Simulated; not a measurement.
# Ca4As2, r2SCAN: a self-consistent calculation at fixed positions

Program: an electronic-structure code (development build), plane waves with its own PAW datasets. The cell matches entry 9008351 of the Crystallography Open Database, at 1.017 times its volume per atom.

## Input

Lengths are in Å, energies in eV and positions fractional. Keys for the starting density, mixing and convergence are left out.

```yaml
crystal:
  lattice:
    - [0.0, 4.656363, 0.0]
    - [4.656363, 0.0, 0.0]
    - [2.328182, 2.328182, -7.8243]
  atoms:
    - { symbol: Ca, position: [0.5, 0.0, 0.0] }
    - { symbol: Ca, position: [0.0, 0.5, 0.0] }
    - { symbol: Ca, position: [0.328, 0.328, 0.344] }
    - { symbol: Ca, position: [0.672, 0.672, 0.656] }
    - { symbol: As, position: [0.135, 0.135, 0.73] }
    - { symbol: As, position: [0.865, 0.865, 0.27] }
kpoints:
  mp_grid: { grid: [4, 4, 3], shift: [0.0, 0.0, 0.0] }
magnetization:
  spin_polarized: false
scf:
  occupations: { method: fermi_dirac }
  lower_state_search: "off"
hamiltonian:
  pseudopotentials: { kind: paw }
  xc: r2scan
basis:
  ecutwfc: 500
```

## Result

- Free energy: -17022.4690 eV per cell, -2837.0782 eV per atom (its zero depends on the PAW datasets)
- Energy extrapolated to zero smearing: -17022.4560 eV per cell
- Valence electrons: 70
- k-points at the start of the run: 17
- Spin: not polarised

Electrons near each atom are the smooth valence density's integral over a sphere (radii in Å: Ca 1.40, As 1.40). The spheres may overlap, only waves up to 11 Å⁻¹ are summed, and the values aren't ionic charges.

| Atom | Electrons |
|---|---|
| Ca 1 | 8.48 |
| Ca 2 | 8.48 |
| Ca 3 | 8.33 |
| Ca 4 | 8.33 |
| As 5 | 14.09 |
| As 6 | 14.09 |

Long-wave Fourier components of the smooth valence density, as its integral over the cell times exp(-iG·r), in electrons:

| h k l | d, Å | Re | Im |
|---|---|---|---|
| 0 0 1 | 7.824 | 4.47 | 0.00 |
| 0 1 1 | 4.463 | 9.54 | 0.00 |
| 1 0 1 | 4.463 | 9.54 | 0.00 |
| 0 1 0 | 4.463 | 9.54 | 0.00 |
| 1 0 0 | 4.463 | 9.54 | 0.00 |
| 0 0 2 | 3.912 | -14.3 | 0.00 |
| 0 1 2 | 3.474 | -6.20 | 0.00 |
| 1 0 2 | 3.474 | -6.20 | 0.00 |
| 0 1 -1 | 3.474 | -6.20 | 0.00 |
| 1 0 -1 | 3.474 | -6.20 | 0.00 |
| 1 1 1 | 3.292 | 21.7 | 0.00 |
| 1 -1 0 | 3.292 | 21.7 | 0.00 |
| 1 1 0 | 3.035 | -20.0 | 0.00 |
| 1 1 2 | 3.035 | -20.0 | 0.00 |

This state isn't known to be the ground state.
